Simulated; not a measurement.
# BeK4As2, PBE with spin-orbit coupling: a self-consistent calculation at fixed positions

Program: an electronic-structure code (development build), plane waves with its own PAW datasets. The cell matches entry 8104384 of the Crystallography Open Database, at 1.027 times its volume per atom.

## Input

Lengths are in Å, energies in eV and positions fractional. Keys for the starting density, mixing and convergence are left out.

```yaml
crystal:
  lattice:
    - [2.865931, 4.963938, 0.0]
    - [-2.865931, 4.963938, 0.0]
    - [0.0, -3.309288, 8.677454]
  atoms:
    - { symbol: Be, position: [0.0, 0.0, 0.0] }
    - { symbol: K, position: [0.37615, 0.37615, 0.12845] }
    - { symbol: K, position: [0.62385, 0.62385, 0.87155] }
    - { symbol: As, position: [0.07985, 0.07985, 0.23955] }
    - { symbol: As, position: [0.92015, 0.92015, 0.76045] }
    - { symbol: K, position: [0.20833, 0.20833, 0.62499] }
    - { symbol: K, position: [0.79167, 0.79167, 0.37501] }
kpoints:
  mp_grid: { grid: [4, 4, 2], shift: [0.0, 0.0, 0.0] }
magnetization:
  noncollinear: true
  spin_orbit: true
scf:
  occupations: { method: fermi_dirac }
hamiltonian:
  pseudopotentials: { kind: paw_fr }
  xc: pbe
basis:
  ecutwfc: 420
```

## Result

- Free energy: -15959.4633 eV per cell, -2279.9233 eV per atom (its zero depends on the PAW datasets)
- Energy extrapolated to zero smearing: -15959.4613 eV per cell
- Valence electrons: 68
- k-points at the start of the run: 14
- Spin: spinor wavefunctions, with every site's spin moment under 0.01 μB

Electrons near each atom are the smooth valence density's integral over a sphere (radii in Å: Be 1.31, K 1.40, As 1.40). The spheres may overlap, only waves up to 11 Å⁻¹ are summed, and the values aren't ionic charges.

| Atom | Electrons |
|---|---|
| Be 1 | 2.04 |
| K 2 | 7.83 |
| K 3 | 7.83 |
| As 4 | 14.08 |
| As 5 | 14.08 |
| K 6 | 7.83 |
| K 7 | 7.83 |

Long-wave Fourier components of the smooth valence density, as its integral over the cell times exp(-iG·r), in electrons:

| h k l | d, Å | Re | Im |
|---|---|---|---|
| 0 0 1 | 8.678 | 3.40 | 0.00 |
| 0 1 0 | 4.876 | 17.8 | 0.00 |
| 1 0 0 | 4.876 | 17.8 | 0.00 |
| 1 1 -1 | 4.876 | 17.7 | 0.00 |
| 0 1 -1 | 4.638 | 3.39 | 0.00 |
| 1 0 -1 | 4.638 | 3.39 | 0.00 |
| 1 1 0 | 4.638 | 3.39 | 0.00 |
| 0 0 2 | 4.339 | -24.3 | 0.00 |
| 0 1 1 | 3.947 | -15.3 | 0.00 |
| 1 0 1 | 3.947 | -15.3 | 0.00 |
| 1 1 -2 | 3.947 | -15.3 | 0.00 |
| 0 1 -2 | 3.593 | 2.37 | 0.00 |
| 1 0 -2 | 3.593 | 2.37 | 0.00 |
| 1 1 1 | 3.593 | 2.37 | 0.00 |

This state isn't known to be the ground state.
